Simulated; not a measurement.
# Ag2Dy, r2SCAN: a self-consistent calculation at fixed positions

Program: an electronic-structure code (development build), plane waves with its own PAW datasets. The cell is a crystal's, with a point defect. It was generated, and needn't be a real material.

## Input

Lengths are in Å, energies in eV and positions fractional. Keys for the starting density, mixing and convergence are left out.

```yaml
crystal:
  lattice:
    - [6.987888, 0.099048, -0.015672]
    - [0.049524, 3.617904, 0.062007]
    - [-0.007836, 0.062007, 3.723977]
  atoms:
    - { symbol: Ag, position: [0.995187, 0.98459, 0.969962], spin: 0.0 }
    - { symbol: Ag, position: [0.506709, 0.008295, 0.988484], spin: 0.0 }
    - { symbol: Dy, position: [0.238668, 0.538866, 0.5083], spin: 5.0 }
kpoints:
  mp_grid: { grid: [3, 5, 5], shift: [0.0, 0.0, 0.5] }
magnetization:
  spin_polarized: true
scf:
  occupations: { method: fermi_dirac }
hamiltonian:
  pseudopotentials: { kind: paw }
  xc: r2scan
basis:
  ecutwfc: 500
```

## Result

- Free energy: -25825.5137 eV per cell, -8608.5046 eV per atom (its zero depends on the PAW datasets)
- Energy extrapolated to zero smearing: -25825.4455 eV per cell
- Valence electrons: 58
- k-points at the start of the run: 38
- Spin: collinear
- Total spin moment of the cell: about 4.7 μB

Electrons near each atom are the smooth valence density's integral over a sphere (radii in Å: Ag 1.40, Dy 1.40). The spheres may overlap, only waves up to 11 Å⁻¹ are summed, and the values aren't ionic charges. The spin moments are the program's own, from other spheres that don't overlap.

| Atom | Electrons | Spin moment, μB |
|---|---|---|
| Ag 1 | 18.01 | 0.00 |
| Ag 2 | 17.97 | -0.01 |
| Dy 3 | 17.75 | 4.57 |

Long-wave Fourier components of the smooth valence density, as its integral over the cell times exp(-iG·r), in electrons:

| h k l | d, Å | Re | Im |
|---|---|---|---|
| 1 0 0 | 6.986 | 1.28 | -16.6 |
| 0 0 1 | 3.722 | 14.3 | 4.52 |
| 0 1 0 | 3.615 | 14.7 | 4.06 |
| 2 0 0 | 3.493 | 14.1 | -2.31 |
| 1 0 -1 | 3.292 | -1.76 | 12.5 |
| 1 0 1 | 3.278 | -0.56 | 15.7 |
| 1 1 0 | 3.248 | 2.23 | 15.9 |
| 1 -1 0 | 3.175 | -4.10 | 11.2 |
| 0 1 1 | 2.639 | 33.2 | 0.12 |
| 2 0 -1 | 2.554 | 32.9 | -0.99 |
| 0 1 -1 | 2.551 | 32.9 | -4.51 |
| 2 1 0 | 2.548 | 33.0 | -0.90 |
| 2 0 1 | 2.541 | 32.8 | 3.60 |
| 1 1 1 | 2.482 | -2.97 | -7.11 |

This state isn't known to be the ground state. An open f shell has many self-consistent states, and a run often ends in a higher one.
